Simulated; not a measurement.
# Sr5Cl10, BLYP: a self-consistent calculation at fixed positions

Program: an electronic-structure code (development build), plane waves with its own PAW datasets. The cell is a slab in vacuum. It was generated, and needn't be a real material.

## Input

Lengths are in Å, energies in eV and positions fractional. Keys for the starting density, mixing and convergence are left out.

```yaml
crystal:
  lattice:
    - [4.847036, 0.0, 0.0]
    - [2.42578, -4.15065, 0.0]
    - [0.0, 0.0, 28.220157]
  atoms:
    - { symbol: Sr, position: [0.164992, 0.171761, 0.067224] }
    - { symbol: Sr, position: [0.479038, 0.506867, 0.209441] }
    - { symbol: Sr, position: [0.793063, 0.844871, 0.347176] }
    - { symbol: Sr, position: [0.159028, 0.156505, 0.486382] }
    - { symbol: Sr, position: [0.47111, 0.503408, 0.629064] }
    - { symbol: Cl, position: [0.51111, 0.492978, 0.103159] }
    - { symbol: Cl, position: [0.820467, 0.830157, 0.242778] }
    - { symbol: Cl, position: [0.143863, 0.173208, 0.381214] }
    - { symbol: Cl, position: [0.49448, 0.475256, 0.519609] }
    - { symbol: Cl, position: [0.807353, 0.831924, 0.659396] }
    - { symbol: Cl, position: [0.844645, 0.833614, 0.034841] }
    - { symbol: Cl, position: [0.167085, 0.162904, 0.17274] }
    - { symbol: Cl, position: [0.477334, 0.506422, 0.311826] }
    - { symbol: Cl, position: [0.811075, 0.82291, 0.450797] }
    - { symbol: Cl, position: [0.149786, 0.159499, 0.590533] }
kpoints:
  mp_grid: { grid: [4, 4, 1], shift: [0.0, 0.5, 0.0] }
magnetization:
  spin_polarized: false
scf:
  occupations: { method: fermi_dirac }
  lower_state_search: "off"
hamiltonian:
  pseudopotentials: { kind: paw }
  xc: blyp
basis:
  ecutwfc: 420
```

## Result

- Free energy: -28666.7311 eV per cell, -1911.1154 eV per atom (its zero depends on the PAW datasets)
- Energy extrapolated to zero smearing: -28666.7311 eV per cell
- Valence electrons: 120
- k-points at the start of the run: 8
- Spin: not polarised

Electrons near each atom are the smooth valence density's integral over a sphere (radii in Å: Sr 1.40, Cl 1.28). The spheres may overlap, only waves up to 11 Å⁻¹ are summed, and the values aren't ionic charges.

| Atom | Electrons |
|---|---|
| Sr 1 | 7.99 |
| Sr 2 | 8.02 |
| Sr 3 | 8.02 |
| Sr 4 | 8.02 |
| Sr 5 | 7.98 |
| Cl 6 | 6.29 |
| Cl 7 | 6.30 |
| Cl 8 | 6.30 |
| Cl 9 | 6.29 |
| Cl 10 | 6.26 |
| Cl 11 | 6.26 |
| Cl 12 | 6.29 |
| Cl 13 | 6.30 |
| Cl 14 | 6.30 |
| Cl 15 | 6.29 |

Long-wave Fourier components of the smooth valence density, as its integral over the cell times exp(-iG·r), in electrons:

| h k l | d, Å | Re | Im |
|---|---|---|---|
| 0 0 1 | 28.220 | -25.8 | -37.0 |
| 0 0 2 | 14.110 | 8.89 | -24.9 |
| 0 0 3 | 9.407 | 6.03 | -1.74 |
| 0 0 4 | 7.055 | -7.51 | -6.35 |
| 0 0 5 | 5.644 | 0.80 | -17.1 |
| 0 0 6 | 4.703 | 9.33 | -5.07 |
| 1 1 0 | 4.187 | -0.50 | -0.82 |
| 1 0 0 | 4.185 | -1.90 | -1.32 |
| 0 1 0 | 4.151 | -0.22 | -1.19 |
| 1 1 1 | 4.141 | 0.80 | 1.04 |
| 1 1 -1 | 4.141 | 1.25 | 0.12 |
| 1 0 1 | 4.139 | 0.98 | 0.89 |
| 1 0 -1 | 4.139 | 0.15 | -1.29 |
| 0 1 1 | 4.106 | -0.59 | 0.63 |

This state isn't known to be the ground state.
